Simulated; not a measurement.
# Sr2B4Ir4, PBE: a self-consistent calculation at fixed positions

Program: an electronic-structure code (development build), plane waves with its own PAW datasets. The cell is strained, with displaced atoms. It was generated, and needn't be a real material.

## Input

Lengths are in Å, energies in eV and positions fractional. Keys for the starting density, mixing and convergence are left out.

```yaml
crystal:
  lattice:
    - [0.008339, 4.794366, 3.07376]
    - [0.003704, -4.799376, 3.081578]
    - [5.477568, 0.005148, -3.066956]
  atoms:
    - { symbol: Sr, position: [0.033617, 0.995836, 0.98729] }
    - { symbol: Sr, position: [0.717906, 0.241064, 0.509617] }
    - { symbol: B, position: [0.341017, 0.703692, 0.018618] }
    - { symbol: B, position: [0.641762, 0.299338, 0.969678] }
    - { symbol: B, position: [0.425192, 0.590333, 0.507285] }
    - { symbol: B, position: [0.027575, 0.863398, 0.492181] }
    - { symbol: Ir, position: [0.310552, 0.338642, 0.70258] }
    - { symbol: Ir, position: [0.661067, 0.679571, 0.275975] }
    - { symbol: Ir, position: [0.377788, 0.871417, 0.731549] }
    - { symbol: Ir, position: [0.129572, 0.635316, 0.273434] }
kpoints:
  mp_grid: { grid: [4, 4, 4], shift: [0.5, 0.0, 0.5] }
magnetization:
  spin_polarized: false
scf:
  occupations: { method: cold, width: 0.0128 }
  lower_state_search: "off"
hamiltonian:
  pseudopotentials: { kind: paw }
  xc: pbe
basis:
  ecutwfc: 420
```

## Result

- Free energy: -55456.1462 eV per cell, -5545.6146 eV per atom (its zero depends on the PAW datasets)
- Energy extrapolated to zero smearing: -55456.1463 eV per cell
- Valence electrons: 100
- k-points at the start of the run: 32
- Spin: not polarised

Electrons near each atom are the smooth valence density's integral over a sphere (radii in Å: Sr 1.40, B 1.15, Ir 1.40). The spheres may overlap, only waves up to 11 Å⁻¹ are summed, and the values aren't ionic charges.

| Atom | Electrons |
|---|---|
| Sr 1 | 8.08 |
| Sr 2 | 8.14 |
| B 3 | 2.75 |
| B 4 | 2.71 |
| B 5 | 3.24 |
| B 6 | 3.76 |
| Ir 7 | 16.08 |
| Ir 8 | 16.40 |
| Ir 9 | 16.49 |
| Ir 10 | 16.35 |

Long-wave Fourier components of the smooth valence density, as its integral over the cell times exp(-iG·r), in electrons:

| h k l | d, Å | Re | Im |
|---|---|---|---|
| 0 0 1 | 5.484 | -10.4 | 0.81 |
| 1 -1 0 | 4.797 | -0.77 | 1.23 |
| 0 1 0 | 4.692 | -6.84 | 16.7 |
| 1 0 0 | 4.688 | -9.53 | -16.4 |
| 0 1 -1 | 4.682 | -15.5 | -14.2 |
| 1 0 -1 | 4.675 | -14.3 | 13.7 |
| 1 -1 1 | 3.612 | 3.78 | -1.89 |
| 1 -1 -1 | 3.609 | 5.88 | -0.96 |
| 1 1 -1 | 3.078 | -1.08 | -3.61 |
| 1 0 1 | 2.992 | 21.8 | -13.7 |
| 0 1 1 | 2.992 | 24.1 | 14.7 |
| 0 1 -2 | 2.984 | 19.7 | -17.1 |
| 1 0 -2 | 2.981 | 17.9 | 10.8 |
| 1 -2 0 | 2.750 | -3.22 | 4.63 |

This state isn't known to be the ground state.
